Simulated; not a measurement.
# La4Se8V4O4, PBE +U: a self-consistent calculation at fixed positions

Program: an electronic-structure code (development build), plane waves with its own PAW datasets. The cell matches entry 7042686 of the Crystallography Open Database, at 1.028 times its volume per atom.

## Input

Lengths are in Å, energies in eV and positions fractional. Keys for the starting density, mixing and convergence are left out.

```yaml
crystal:
  lattice:
    - [11.82156593, 0.0, 0.0]
    - [0.0, 3.92208427, 0.0]
    - [0.02849434, 0.0, -8.51524395]
  atoms:
    - { symbol: La, position: [0.23032, 0.0, 0.80207] }
    - { symbol: La, position: [0.73032, 0.5, 0.80207] }
    - { symbol: La, position: [0.26968, 0.5, 0.19793] }
    - { symbol: La, position: [0.76968, 0.0, 0.19793] }
    - { symbol: Se, position: [0.45307, 0.5, 0.80056] }
    - { symbol: Se, position: [0.95307, 0.0, 0.80056] }
    - { symbol: Se, position: [0.04693, 0.0, 0.19944] }
    - { symbol: Se, position: [0.54693, 0.5, 0.19944] }
    - { symbol: Se, position: [0.14068, 0.5, 0.53517] }
    - { symbol: Se, position: [0.64068, 0.0, 0.53517] }
    - { symbol: Se, position: [0.35932, 0.0, 0.46483] }
    - { symbol: Se, position: [0.85932, 0.5, 0.46483] }
    - { symbol: V, position: [0.0, 0.5, 0.0] }
    - { symbol: V, position: [0.5, 0.0, 0.0] }
    - { symbol: V, position: [0.0, 0.0, 0.5] }
    - { symbol: V, position: [0.5, 0.5, 0.5] }
    - { symbol: O, position: [0.1629, 0.5, 0.9418] }
    - { symbol: O, position: [0.6629, 0.0, 0.9418] }
    - { symbol: O, position: [0.3371, 0.0, 0.0582] }
    - { symbol: O, position: [0.8371, 0.5, 0.0582] }
kpoints:
  mp_grid: { grid: [2, 5, 2], shift: [0.5, 0.0, 0.0] }
magnetization:
  spin_polarized: true
scf:
  occupations: { method: fermi_dirac }
hamiltonian:
  pseudopotentials: { kind: paw }
  xc: pbe
  hubbard:
    projectors: all-electron-ortho-atomic
    sites: [{ species: V, l: d, u_eff: 6.64 }]
basis:
  ecutwfc: 420
```

## Result

- Free energy: -82685.3445 eV per cell, -4134.2672 eV per atom (its zero depends on the PAW datasets)
- Energy extrapolated to zero smearing: -82685.2612 eV per cell
- Valence electrons: 248
- k-points at the start of the run: 10 (the crystal's symmetry wasn't imposed)
- Spin: collinear

Electrons near each atom are the smooth valence density's integral over a sphere (radii in Å: La 1.40, Se 1.40, V 1.40, O 0.95). The spheres may overlap, only waves up to 11 Å⁻¹ are summed, and the values aren't ionic charges. The spin moments are the program's own, from other spheres that don't overlap.

| Atom | Electrons | Spin moment, μB |
|---|---|---|
| La 1 | 8.18 | 0.00 |
| La 2 | 8.18 | 0.00 |
| La 3 | 8.18 | 0.00 |
| La 4 | 8.18 | 0.00 |
| Se 5 | 15.17 | -0.09 |
| Se 6 | 15.17 | -0.09 |
| Se 7 | 15.17 | -0.09 |
| Se 8 | 15.17 | -0.09 |
| Se 9 | 15.09 | -0.06 |
| Se 10 | 15.09 | -0.06 |
| Se 11 | 15.09 | -0.06 |
| Se 12 | 15.09 | -0.06 |
| V 13 | 12.16 | 1.68 |
| V 14 | 12.16 | 1.68 |
| V 15 | 12.04 | 2.54 |
| V 16 | 12.04 | 2.54 |
| O 17 | 5.71 | -0.02 |
| O 18 | 5.71 | -0.02 |
| O 19 | 5.71 | -0.02 |
| O 20 | 5.71 | -0.02 |

Long-wave Fourier components of the smooth valence density, as its integral over the cell times exp(-iG·r), in electrons:

| h k l | d, Å | Re | Im |
|---|---|---|---|
| 0 0 1 | 8.515 | -6.47 | 0.00 |
| 2 0 0 | 5.911 | 39.8 | 0.00 |
| 2 0 1 | 4.863 | 2.64 | 0.00 |
| 2 0 -1 | 4.848 | 9.77 | 0.00 |
| 0 0 2 | 4.258 | 41.1 | 0.00 |
| 1 1 0 | 3.723 | 8.38 | 0.00 |
| 1 -1 0 | 3.723 | 8.37 | 0.00 |
| 2 0 2 | 3.460 | -16.6 | 0.00 |
| 2 0 -2 | 3.449 | 25.5 | 0.00 |
| 1 1 1 | 3.412 | -9.95 | 0.00 |
| 1 -1 1 | 3.412 | -10.1 | 0.00 |
| 1 1 -1 | 3.409 | 7.38 | 0.00 |
| 1 -1 -1 | 3.409 | 7.44 | 0.00 |
| 4 0 0 | 2.955 | 12.7 | 0.00 |

This state isn't known to be the ground state.
